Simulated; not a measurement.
# Ir4Er2, PBE: a self-consistent calculation at fixed positions

Program: an electronic-structure code (development build), plane waves with its own PAW datasets. The cell matches entry 1524078 of the Crystallography Open Database, at 0.975 times its volume per atom.

## Input

Lengths are in Å, energies in eV and positions fractional. Keys for the starting density, mixing and convergence are left out.

```yaml
crystal:
  lattice:
    - [0.0, 3.712575, 3.712575]
    - [3.712575, 0.0, 3.712575]
    - [3.712575, 3.712575, 0.0]
  atoms:
    - { symbol: Ir, position: [0.625, 0.625, 0.625] }
    - { symbol: Ir, position: [0.125, 0.625, 0.625] }
    - { symbol: Ir, position: [0.625, 0.625, 0.125] }
    - { symbol: Ir, position: [0.625, 0.125, 0.625] }
    - { symbol: Er, position: [0.0, 0.0, 0.0] }
    - { symbol: Er, position: [0.25, 0.25, 0.25] }
kpoints:
  mp_grid: { grid: [4, 4, 4], shift: [0.0, 0.0, 0.0] }
magnetization:
  spin_polarized: false
scf:
  occupations: { method: fermi_dirac }
  lower_state_search: "off"
hamiltonian:
  pseudopotentials: { kind: paw }
  xc: pbe
basis:
  ecutwfc: 420
```

## Result

- Free energy: -71917.3143 eV per cell, -11986.2190 eV per atom (its zero depends on the PAW datasets)
- Energy extrapolated to zero smearing: -71916.7382 eV per cell
- Valence electrons: 112
- k-points at the start of the run: 8
- Spin: not polarised

Electrons near each atom are the smooth valence density's integral over a sphere (radii in Å: Ir 1.40, Er 1.40). The spheres may overlap, only waves up to 11 Å⁻¹ are summed, and the values aren't ionic charges.

| Atom | Electrons |
|---|---|
| Ir 1 | 16.25 |
| Ir 2 | 16.25 |
| Ir 3 | 16.25 |
| Ir 4 | 16.25 |
| Er 5 | 20.16 |
| Er 6 | 20.16 |

Long-wave Fourier components of the smooth valence density, as its integral over the cell times exp(-iG·r), in electrons:

| h k l | d, Å | Re | Im |
|---|---|---|---|
| 0 1 0 | 4.287 | -0.76 | 0.76 |
| 1 0 0 | 4.287 | -0.76 | 0.76 |
| 1 1 1 | 4.287 | -0.76 | -0.76 |
| 0 0 1 | 4.287 | -0.76 | 0.76 |
| 0 1 -1 | 2.625 | 26.3 | 0.00 |
| 1 0 -1 | 2.625 | 26.3 | 0.00 |
| 1 1 2 | 2.625 | 26.3 | 0.00 |
| 1 2 1 | 2.625 | 26.3 | 0.00 |
| 1 -1 0 | 2.625 | 26.3 | 0.00 |
| 2 1 1 | 2.625 | 26.3 | 0.00 |
| 2 2 1 | 2.239 | 21.3 | -21.3 |
| 0 1 2 | 2.239 | 21.3 | 21.3 |
| 0 2 1 | 2.239 | 21.3 | 21.3 |
| 1 0 2 | 2.239 | 21.3 | 21.3 |

This state isn't known to be the ground state.
